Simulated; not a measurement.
# Li6Pb3Cd3, a composed functional: a self-consistent calculation at fixed positions

Program: an electronic-structure code (development build), plane waves with its own PAW datasets. The cell is a slab in vacuum. It was generated, and needn't be a real material.

## Input

Lengths are in Å, energies in eV and positions fractional. Keys for the starting density, mixing and convergence are left out.

```yaml
crystal:
  lattice:
    - [4.801172, 0.0, 0.0]
    - [-0.48537, 6.806314, 0.0]
    - [0.0, 0.0, 22.41624859]
  atoms:
    - { symbol: Li, position: [0.728955, 0.487259, 0.39717393] }
    - { symbol: Li, position: [0.261799, 0.028909, 0.50667134] }
    - { symbol: Li, position: [0.747566, 0.417599, 0.60782455] }
    - { symbol: Pb, position: [0.248723, 0.223525, 0.38756079] }
    - { symbol: Pb, position: [0.72436, 0.7618, 0.49912132] }
    - { symbol: Pb, position: [0.363634, 0.237222, 0.61896491] }
    - { symbol: Cd, position: [0.750382, 0.994928, 0.37918923] }
    - { symbol: Cd, position: [0.146401, 0.516108, 0.51335154] }
    - { symbol: Cd, position: [0.836319, 0.022056, 0.62081077] }
    - { symbol: Li, position: [0.249409, 0.721114, 0.39479298] }
    - { symbol: Li, position: [0.786405, 0.243465, 0.53711201] }
    - { symbol: Li, position: [0.260624, 0.650544, 0.6181667] }
kpoints:
  mp_grid: { grid: [4, 3, 1], shift: [0.5, 0.5, 0.0] }
magnetization:
  spin_polarized: false
scf:
  occupations: { method: fermi_dirac, width: 0.016 }
  lower_state_search: "off"
hamiltonian:
  pseudopotentials: { kind: paw }
  xc: { exchange: r2scan, correlation: pbe }
efield:
  axis: 3
  dipole_correction: true
  amplitude: -0.053
basis:
  ecutwfc: 500
```

## Result

- Free energy: -61789.4590 eV per cell, -5149.1216 eV per atom (its zero depends on the PAW datasets)
- Energy extrapolated to zero smearing: -61789.4571 eV per cell
- Valence electrons: 120
- k-points at the start of the run: 6
- Spin: not polarised

Electrons near each atom are the smooth valence density's integral over a sphere (radii in Å: Li 1.40, Pb 1.40, Cd 1.40). The spheres may overlap, only waves up to 11 Å⁻¹ are summed, and the values aren't ionic charges.

| Atom | Electrons |
|---|---|
| Li 1 | 2.48 |
| Li 2 | 2.56 |
| Li 3 | 3.17 |
| Pb 4 | 12.06 |
| Pb 5 | 12.08 |
| Pb 6 | 12.24 |
| Cd 7 | 18.70 |
| Cd 8 | 18.79 |
| Cd 9 | 18.75 |
| Li 10 | 2.42 |
| Li 11 | 2.90 |
| Li 12 | 2.47 |

Long-wave Fourier components of the smooth valence density, as its integral over the cell times exp(-iG·r), in electrons:

| h k l | d, Å | Re | Im |
|---|---|---|---|
| 0 0 1 | 22.416 | -98.0 | 3.09 |
| 0 0 2 | 11.208 | 45.2 | -4.85 |
| 0 0 3 | 7.472 | 7.95 | 5.15 |
| 0 1 0 | 6.806 | 18.0 | -12.3 |
| 0 1 1 | 6.513 | -4.80 | 3.38 |
| 0 1 -1 | 6.513 | -12.7 | 8.92 |
| 0 1 2 | 5.818 | -18.8 | 13.1 |
| 0 1 -2 | 5.818 | -7.58 | 3.81 |
| 0 0 4 | 5.604 | -34.0 | -5.09 |
| 0 1 3 | 5.032 | 38.5 | -28.0 |
| 0 1 -3 | 5.032 | 29.8 | -17.4 |
| 1 0 0 | 4.789 | 10.0 | 9.51 |
| 1 0 1 | 4.683 | -8.52 | -3.66 |
| 1 0 -1 | 4.683 | -10.6 | -7.86 |

This state isn't known to be the ground state.
